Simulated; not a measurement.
# SCo2Li2Ge2, r2SCAN: a self-consistent calculation at fixed positions

Program: an electronic-structure code (development build), plane waves with its own PAW datasets. The cell is a known structure type with other elements put in, at an estimated volume. It was generated, and needn't be a real material.

## Input

Lengths are in Å, energies in eV and positions fractional. Keys for the starting density, mixing and convergence are left out.

```yaml
crystal:
  lattice:
    - [4.28919636, 0.0, 0.0]
    - [-2.14459868, 3.71455412, 0.0]
    - [0.0, -2.47636673, 8.11226117]
  atoms:
    - { symbol: S, position: [0.0, 0.0, 0.0], spin: 0.0 }
    - { symbol: Co, position: [0.86435, 0.7287, 0.59305], spin: 3.0 }
    - { symbol: Co, position: [0.13565, 0.2713, 0.40695], spin: 3.0 }
    - { symbol: Li, position: [0.4296, 0.8592, 0.2888], spin: 0.0 }
    - { symbol: Li, position: [0.5704, 0.1408, 0.7112], spin: 0.0 }
    - { symbol: Ge, position: [0.75706, 0.51412, 0.27118], spin: 0.0 }
    - { symbol: Ge, position: [0.24294, 0.48588, 0.72882], spin: 0.0 }
kpoints:
  mp_grid: { grid: [5, 5, 3], shift: [0.0, 0.0, 0.0] }
magnetization:
  spin_polarized: true
scf:
  occupations: { method: fermi_dirac, width: 0.1494 }
hamiltonian:
  pseudopotentials: { kind: paw }
  xc: r2scan
total_charge: 1
basis:
  ecutwfc: 500
```

## Result

- Free energy: -20189.0325 eV per cell, -2884.1475 eV per atom (its zero depends on the PAW datasets)
- Energy extrapolated to zero smearing: -20188.8740 eV per cell
- Valence electrons: 73
- k-points at the start of the run: 24
- Spin: collinear
- Total spin moment of the cell: about 3.7 μB

Electrons near each atom are the smooth valence density's integral over a sphere (radii in Å: S 1.32, Co 1.39, Li 1.40, Ge 1.40). The spheres may overlap, only waves up to 11 Å⁻¹ are summed, and the values aren't ionic charges. The spin moments are the program's own, from other spheres that don't overlap.

| Atom | Electrons | Spin moment, μB |
|---|---|---|
| S 1 | 4.77 | 0.31 |
| Co 2 | 16.11 | 1.96 |
| Co 3 | 16.11 | 1.96 |
| Li 4 | 2.86 | -0.03 |
| Li 5 | 2.86 | -0.03 |
| Ge 6 | 12.66 | -0.09 |
| Ge 7 | 12.66 | -0.09 |

Long-wave Fourier components of the smooth valence density, as its integral over the cell times exp(-iG·r), in electrons:

| h k l | d, Å | Re | Im |
|---|---|---|---|
| 0 0 1 | 8.112 | -26.3 | 0.00 |
| 0 0 2 | 4.056 | -10.2 | 0.00 |
| 0 1 -1 | 3.672 | 18.7 | 0.00 |
| 1 0 0 | 3.672 | 18.7 | 0.00 |
| 1 -1 0 | 3.672 | 18.7 | 0.00 |
| 1 0 -1 | 3.553 | -18.7 | 0.00 |
| 0 1 0 | 3.553 | -18.7 | 0.00 |
| 1 -1 1 | 3.553 | -18.7 | 0.00 |
| 0 1 -2 | 3.170 | -3.26 | 0.00 |
| 1 0 1 | 3.170 | -3.27 | 0.00 |
| 1 -1 -1 | 3.170 | -3.27 | 0.00 |
| 1 0 -2 | 2.953 | -1.95 | 0.00 |
| 1 -1 2 | 2.953 | -1.95 | 0.00 |
| 0 1 1 | 2.953 | -1.93 | 0.00 |

This state isn't known to be the ground state.
